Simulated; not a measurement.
# I6PdRb2, PBE: a self-consistent calculation at fixed positions

Program: an electronic-structure code (development build), plane waves with its own PAW datasets. The cell is a slab in vacuum. It was generated, and needn't be a real material.

## Input

Lengths are in Å, energies in eV and positions fractional. Keys for the starting density, mixing and convergence are left out.

```yaml
crystal:
  lattice:
    - [7.602009, 0.0, 0.0]
    - [4.122123, 6.907384, 0.0]
    - [0.0, 0.0, 16.799937]
  atoms:
    - { symbol: I, position: [0.481914, 0.028321, 0.260764] }
    - { symbol: I, position: [0.29733, 0.358336, 0.083452] }
    - { symbol: I, position: [0.843212, 0.350225, 0.092628] }
    - { symbol: I, position: [0.969185, 0.059208, 0.267248] }
    - { symbol: I, position: [0.002879, 0.521345, 0.269708] }
    - { symbol: I, position: [0.30628, 0.866288, 0.089149] }
    - { symbol: Pd, position: [0.147376, 0.186573, 0.173397] }
    - { symbol: Rb, position: [0.498081, 0.544806, 0.263385] }
    - { symbol: Rb, position: [0.796162, 0.854834, 0.096158] }
kpoints:
  mp_grid: { grid: [3, 3, 1], shift: [0.0, 0.5, 0.0] }
magnetization:
  spin_polarized: false
scf:
  occupations: { method: fermi_dirac }
  lower_state_search: "off"
hamiltonian:
  pseudopotentials: { kind: paw }
  xc: pbe
basis:
  ecutwfc: 420
```

## Result

- Free energy: -58590.7308 eV per cell, -6510.0812 eV per atom (its zero depends on the PAW datasets)
- Energy extrapolated to zero smearing: -58590.6932 eV per cell
- Valence electrons: 138
- k-points at the start of the run: 5
- Spin: not polarised

Electrons near each atom are the smooth valence density's integral over a sphere (radii in Å: I 1.40, Pd 1.40, Rb 1.40). The spheres may overlap, only waves up to 11 Å⁻¹ are summed, and the values aren't ionic charges.

| Atom | Electrons |
|---|---|
| I 1 | 15.11 |
| I 2 | 15.09 |
| I 3 | 15.20 |
| I 4 | 15.10 |
| I 5 | 15.06 |
| I 6 | 15.09 |
| Pd 7 | 17.51 |
| Rb 8 | 7.44 |
| Rb 9 | 7.45 |

Long-wave Fourier components of the smooth valence density, as its integral over the cell times exp(-iG·r), in electrons:

| h k l | d, Å | Re | Im |
|---|---|---|---|
| 0 0 1 | 16.800 | 52.1 | -105 |
| 0 0 2 | 8.400 | -40.0 | -52.9 |
| 0 1 0 | 6.907 | 9.48 | -26.2 |
| 1 1 0 | 6.789 | -16.8 | -24.6 |
| 1 0 0 | 6.528 | 18.1 | -21.1 |
| 0 1 1 | 6.388 | -21.1 | -23.3 |
| 0 1 -1 | 6.388 | 19.8 | -1.82 |
| 1 1 1 | 6.295 | -22.2 | 1.54 |
| 1 1 -1 | 6.295 | 15.3 | -28.8 |
| 1 0 1 | 6.085 | -11.2 | -30.7 |
| 1 0 -1 | 6.085 | 17.2 | 2.44 |
| 0 0 3 | 5.600 | -6.92 | 0.29 |
| 0 1 2 | 5.335 | -28.7 | 6.65 |
| 0 1 -2 | 5.335 | 4.13 | 9.87 |

This state isn't known to be the ground state.
